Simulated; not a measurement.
# S6Tl4Sn2, a composed functional: a self-consistent calculation at fixed positions

Program: an electronic-structure code (development build), plane waves with its own PAW datasets. The cell is a slab in vacuum. It was generated, and needn't be a real material.

## Input

Lengths are in Å, energies in eV and positions fractional. Keys for the starting density, mixing and convergence are left out.

```yaml
crystal:
  lattice:
    - [3.725575, 0.0, 0.0]
    - [0.218844, -7.382776, 0.0]
    - [0.0, 0.0, 27.4593933]
  atoms:
    - { symbol: S, position: [0.835308, 0.036112, 0.46135336] }
    - { symbol: S, position: [0.854119, 0.028452, 0.31326332] }
    - { symbol: Tl, position: [0.34288, 0.803252, 0.38569378] }
    - { symbol: Tl, position: [0.339715, 0.277856, 0.38727902] }
    - { symbol: Tl, position: [0.681089, 0.910229, 0.66768793] }
    - { symbol: Tl, position: [0.295559, 0.293908, 0.52680263] }
    - { symbol: Sn, position: [0.826389, 0.772901, 0.50606388] }
    - { symbol: Sn, position: [0.170671, 0.415849, 0.69045201] }
    - { symbol: S, position: [0.831084, 0.546409, 0.4669752] }
    - { symbol: S, position: [0.86156, 0.522895, 0.30954799] }
    - { symbol: S, position: [0.306401, 0.790515, 0.57419745] }
    - { symbol: S, position: [0.729391, 0.398268, 0.62991637] }
kpoints:
  mp_grid: { grid: [5, 3, 1], shift: [0.5, 0.5, 0.0] }
magnetization:
  spin_polarized: false
scf:
  occupations: { method: fermi_dirac, width: 0.0782 }
  lower_state_search: "off"
hamiltonian:
  pseudopotentials: { kind: paw }
  xc:
    exchange: { pbe: { weight: 1.0, kappa: 1.184, mu: 0.2747 } }
    correlation: { pbe: { weight: 1.0, beta: 0.0429 } }
efield:
  axis: 3
  dipole_correction: true
  amplitude: 0.05
basis:
  ecutwfc: 420
```

## Result

- Free energy: -63961.7357 eV per cell, -5330.1446 eV per atom (its zero depends on the PAW datasets)
- Energy extrapolated to zero smearing: -63961.6396 eV per cell
- Valence electrons: 116
- k-points at the start of the run: 8
- Spin: not polarised

Electrons near each atom are the smooth valence density's integral over a sphere (radii in Å: S 1.32, Tl 1.40, Sn 1.40). The spheres may overlap, only waves up to 11 Å⁻¹ are summed, and the values aren't ionic charges.

| Atom | Electrons |
|---|---|
| S 1 | 5.36 |
| S 2 | 4.88 |
| Tl 3 | 11.15 |
| Tl 4 | 11.14 |
| Tl 5 | 11.12 |
| Tl 6 | 11.16 |
| Sn 7 | 12.75 |
| Sn 8 | 12.19 |
| S 9 | 5.73 |
| S 10 | 4.83 |
| S 11 | 5.24 |
| S 12 | 5.31 |

Long-wave Fourier components of the smooth valence density, as its integral over the cell times exp(-iG·r), in electrons:

| h k l | d, Å | Re | Im |
|---|---|---|---|
| 0 0 1 | 27.459 | -82.8 | 3.21 |
| 0 0 2 | 13.730 | 17.8 | 2.23 |
| 0 0 3 | 9.153 | 17.8 | -12.1 |
| 0 1 0 | 7.383 | -3.54 | 2.78 |
| 0 1 1 | 7.130 | 2.25 | -10.3 |
| 0 1 -1 | 7.130 | -0.92 | 1.50 |
| 0 0 4 | 6.865 | -4.95 | 13.1 |
| 0 1 2 | 6.502 | 2.89 | 11.8 |
| 0 1 -2 | 6.502 | 3.42 | 1.41 |
| 0 1 3 | 5.747 | -3.21 | -5.96 |
| 0 1 -3 | 5.747 | 0.85 | -5.24 |
| 0 0 5 | 5.492 | -22.3 | 0.62 |
| 0 1 4 | 5.027 | -3.15 | 0.89 |
| 0 1 -4 | 5.027 | -5.66 | 3.65 |

This state isn't known to be the ground state.
